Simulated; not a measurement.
# Sb2Pb2Mn2S3, a composed functional: a self-consistent calculation at fixed positions

Program: an electronic-structure code (development build), plane waves with its own PAW datasets. The cell is a known structure type with other elements put in, at an estimated volume. It was generated, and needn't be a real material.

## Input

Lengths are in Å, energies in eV and positions fractional. Keys for the starting density, mixing and convergence are left out.

```yaml
crystal:
  lattice:
    - [2.001917, 3.467419, 0.0]
    - [-2.001917, 3.467419, 0.0]
    - [0.0, 0.0, 15.932189]
  atoms:
    - { symbol: Sb, position: [0.0, 0.0, 0.19477] }
    - { symbol: Sb, position: [0.0, 0.0, 0.80523] }
    - { symbol: Pb, position: [0.33333, 0.33334, 0.60123] }
    - { symbol: Pb, position: [0.66667, 0.66666, 0.39877] }
    - { symbol: Mn, position: [0.33333, 0.33334, 0.9106] }
    - { symbol: Mn, position: [0.66667, 0.66666, 0.0894] }
    - { symbol: S, position: [0.33333, 0.33334, 0.29817] }
    - { symbol: S, position: [0.66667, 0.66666, 0.70183] }
    - { symbol: S, position: [0.0, 0.0, 0.5] }
kpoints:
  mp_grid: { grid: [5, 5, 2], shift: [0.0, 0.0, 0.0] }
magnetization:
  spin_polarized: false
scf:
  occupations: { method: fermi_dirac }
  lower_state_search: "off"
hamiltonian:
  pseudopotentials: { kind: paw }
  xc: { exchange: r2scan, correlation: pbe }
basis:
  ecutwfc: 500
```

## Result

- Free energy: -47352.1992 eV per cell, -5261.3555 eV per atom (its zero depends on the PAW datasets)
- Energy extrapolated to zero smearing: -47351.9708 eV per cell
- Valence electrons: 106
- k-points at the start of the run: 10
- Spin: not polarised

Electrons near each atom are the smooth valence density's integral over a sphere (radii in Å: Sb 1.40, Pb 1.40, Mn 1.40, S 1.32). The spheres may overlap, only waves up to 11 Å⁻¹ are summed, and the values aren't ionic charges.

| Atom | Electrons |
|---|---|
| Sb 1 | 12.93 |
| Sb 2 | 12.93 |
| Pb 3 | 11.95 |
| Pb 4 | 11.95 |
| Mn 5 | 13.87 |
| Mn 6 | 13.87 |
| S 7 | 5.35 |
| S 8 | 5.35 |
| S 9 | 5.41 |

Long-wave Fourier components of the smooth valence density, as its integral over the cell times exp(-iG·r), in electrons:

| h k l | d, Å | Re | Im |
|---|---|---|---|
| 0 0 1 | 15.932 | 3.77 | 0.00 |
| 0 0 2 | 7.966 | -4.90 | 0.00 |
| 0 0 3 | 5.311 | -14.4 | 0.00 |
| 0 0 4 | 3.983 | -20.5 | 0.00 |
| 0 1 1 | 3.388 | 15.4 | 0.00 |
| 0 1 -1 | 3.388 | -11.8 | 0.00 |
| 1 0 1 | 3.388 | 15.4 | 0.00 |
| 1 0 -1 | 3.388 | -11.8 | 0.00 |
| 1 1 1 | 3.388 | -11.8 | 0.00 |
| 1 1 -1 | 3.388 | 15.4 | 0.00 |
| 0 0 5 | 3.186 | 5.03 | 0.00 |
| 0 1 2 | 3.179 | -9.17 | 0.00 |
| 0 1 -2 | 3.179 | -22.2 | 0.00 |
| 1 0 2 | 3.179 | -9.17 | 0.00 |

This state isn't known to be the ground state.
